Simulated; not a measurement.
# Pt2Sn2, r2SCANh: a self-consistent calculation at fixed positions

Program: an electronic-structure code (development build), plane waves with its own PAW datasets. The cell is a known structure type with other elements put in, at an estimated volume, with no exact symmetry. It was generated, and needn't be a real material.

## Input

Lengths are in Å, energies in eV and positions fractional. Keys for the starting density, mixing and convergence are left out.

```yaml
crystal:
  lattice:
    - [4.29974226, -0.03157958, 0.10875638]
    - [-2.17721912, 3.65124127, 0.06207679]
    - [0.14426484, 0.17837465, 5.43654]
  atoms:
    - { symbol: Pt, position: [0.135095, 0.08691, 0.014423] }
    - { symbol: Pt, position: [0.959428, 0.006524, 0.536965] }
    - { symbol: Sn, position: [0.469829, 0.684676, 0.270609] }
    - { symbol: Sn, position: [0.665062, 0.295562, 0.789915] }
kpoints:
  mp_grid: { grid: [3, 3, 2], shift: [0, 0, 0] }
magnetization:
  spin_polarized: false
scf:
  occupations: { method: fermi_dirac }
hamiltonian:
  pseudopotentials: { kind: paw }
  xc: r2scanh
basis:
  ecutwfc: 500
```

## Result

The hybrid ran on the mesh above. Its free energy and density were then corrected to a 5×5×4 mesh, by adding the change that an r2SCAN run showed between the two meshes.

- Free energy: -37148.4351 eV per cell, -9287.1088 eV per atom (its zero depends on the PAW datasets)
- Valence electrons: 64
- k-points at the start of the run: 10
- Spin: not polarised

Electrons near each atom are the smooth valence density's integral over a sphere (radii in Å: Pt 1.40, Sn 1.40). The spheres may overlap, only waves up to 11 Å⁻¹ are summed, and the values aren't ionic charges.

| Atom | Electrons |
|---|---|
| Pt 1 | 17.34 |
| Pt 2 | 17.20 |
| Sn 3 | 12.36 |
| Sn 4 | 12.57 |

Long-wave Fourier components of the smooth valence density, as its integral over the cell times exp(-iG·r), in electrons:

| h k l | d, Å | Re | Im |
|---|---|---|---|
| 0 0 1 | 5.423 | 1.71 | 1.89 |
| 1 -1 0 | 3.725 | 20.2 | 2.29 |
| 1 0 0 | 3.668 | 6.66 | -0.01 |
| 0 1 0 | 3.629 | 17.1 | -7.52 |
| 1 0 1 | 3.155 | -13.3 | -3.55 |
| 0 1 1 | 3.112 | 13.4 | -5.68 |
| 1 -1 1 | 3.088 | 11.4 | -14.9 |
| 1 -1 -1 | 3.053 | -14.1 | -3.33 |
| 1 0 -1 | 2.934 | 6.37 | -14.4 |
| 0 1 -1 | 2.929 | -15.6 | -10.6 |
| 0 0 2 | 2.711 | 4.81 | -0.69 |
| 1 0 2 | 2.266 | 17.9 | -14.9 |
| 0 1 2 | 2.244 | 17.7 | -10.5 |
| 1 -1 2 | 2.205 | 16.9 | -8.07 |

This state isn't known to be the ground state.
